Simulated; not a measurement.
# Br6Ti2Cs2H, PBE: a self-consistent calculation at fixed positions

Program: an electronic-structure code (development build), plane waves with its own PAW datasets. The cell is a crystal's, with a point defect. It was generated, and needn't be a real material. It carries a charge of -2 e.

## Input

Lengths are in Å, energies in eV and positions fractional. Keys for the starting density, mixing and convergence are left out.

```yaml
crystal:
  lattice:
    - [3.836434, 6.996097, -0.119191]
    - [-3.865078, 7.012634, 0.051005]
    - [-0.141319, -0.032688, 6.529065]
  atoms:
    - { symbol: Br, position: [0.142103, 0.172727, 0.234999], spin: 0.0 }
    - { symbol: Br, position: [0.822727, 0.322358, 0.755862], spin: 0.0 }
    - { symbol: Br, position: [0.700597, 0.156801, 0.223024], spin: 0.0 }
    - { symbol: Br, position: [0.838303, 0.849527, 0.758045], spin: 0.0 }
    - { symbol: Br, position: [0.184661, 0.654338, 0.230512], spin: 0.0 }
    - { symbol: Br, position: [0.33186, 0.822856, 0.741069], spin: 0.0 }
    - { symbol: Ti, position: [0.010922, 0.01464, 0.989815], spin: 1.0 }
    - { symbol: Ti, position: [0.003722, 0.006018, 0.497521], spin: 1.0 }
    - { symbol: Cs, position: [0.359087, 0.33357, 0.732792], spin: 0.0 }
    - { symbol: Cs, position: [0.642953, 0.705063, 0.280586], spin: 0.0 }
    - { symbol: H, position: [0.430282, 0.169131, 0.318459], spin: 0.0 }
kpoints:
  mp_grid: { grid: [3, 3, 3], shift: [0.0, 0.5, 0.0] }
magnetization:
  spin_polarized: true
scf:
  occupations: { method: gaussian, width: 0.1694 }
hamiltonian:
  pseudopotentials: { kind: paw }
  xc: pbe
total_charge: -2
basis:
  ecutwfc: 420
```

## Result

- Free energy: -33054.8285 eV per cell, -3004.9844 eV per atom (its zero depends on the PAW datasets)
- Energy extrapolated to zero smearing: -33054.7726 eV per cell
- Valence electrons: 87
- k-points at the start of the run: 14
- Spin: collinear
- Total spin moment of the cell: about -0.2 μB

Electrons near each atom are the smooth valence density's integral over a sphere (radii in Å: Br 1.40, Ti 1.40, Cs 1.40, H 0.66). The spheres may overlap, only waves up to 11 Å⁻¹ are summed, and the values aren't ionic charges. The spin moments are the program's own, from other spheres that don't overlap.

| Atom | Electrons | Spin moment, μB |
|---|---|---|
| Br 1 | 6.18 | 0.00 |
| Br 2 | 6.20 | 0.01 |
| Br 3 | 6.19 | -0.01 |
| Br 4 | 6.15 | 0.00 |
| Br 5 | 6.12 | 0.00 |
| Br 6 | 6.17 | 0.00 |
| Ti 7 | 10.96 | 1.45 |
| Ti 8 | 10.84 | -1.67 |
| Cs 9 | 6.72 | 0.00 |
| Cs 10 | 6.71 | 0.00 |
| H 11 | 0.61 | -0.01 |

Long-wave Fourier components of the smooth valence density, as the integral over the cell of the density times exp(-iG·r), in electrons:

| h k l | d, Å | Re | Im |
|---|---|---|---|
| 1 1 0 | 7.004 | 23.3 | -0.74 |
| 0 1 0 | 6.758 | 22.7 | -2.23 |
| 1 0 0 | 6.732 | 18.8 | -0.61 |
| 0 0 1 | 6.524 | -0.10 | -0.30 |
| 1 1 -1 | 4.798 | 3.64 | -2.46 |
| 1 0 -1 | 4.789 | 2.16 | -0.04 |
| 0 1 1 | 4.775 | 1.25 | -2.01 |
| 1 1 1 | 4.750 | -0.31 | 2.75 |
| 0 1 -1 | 4.617 | -0.13 | -0.88 |
| 1 0 1 | 4.587 | 1.96 | -0.11 |
| 1 2 0 | 4.000 | 17.9 | -4.67 |
| 2 1 0 | 3.984 | 19.2 | -3.24 |
| 1 -1 0 | 3.848 | 17.6 | 3.66 |
| 2 2 0 | 3.502 | 2.20 | -3.50 |

This state isn't known to be the ground state.
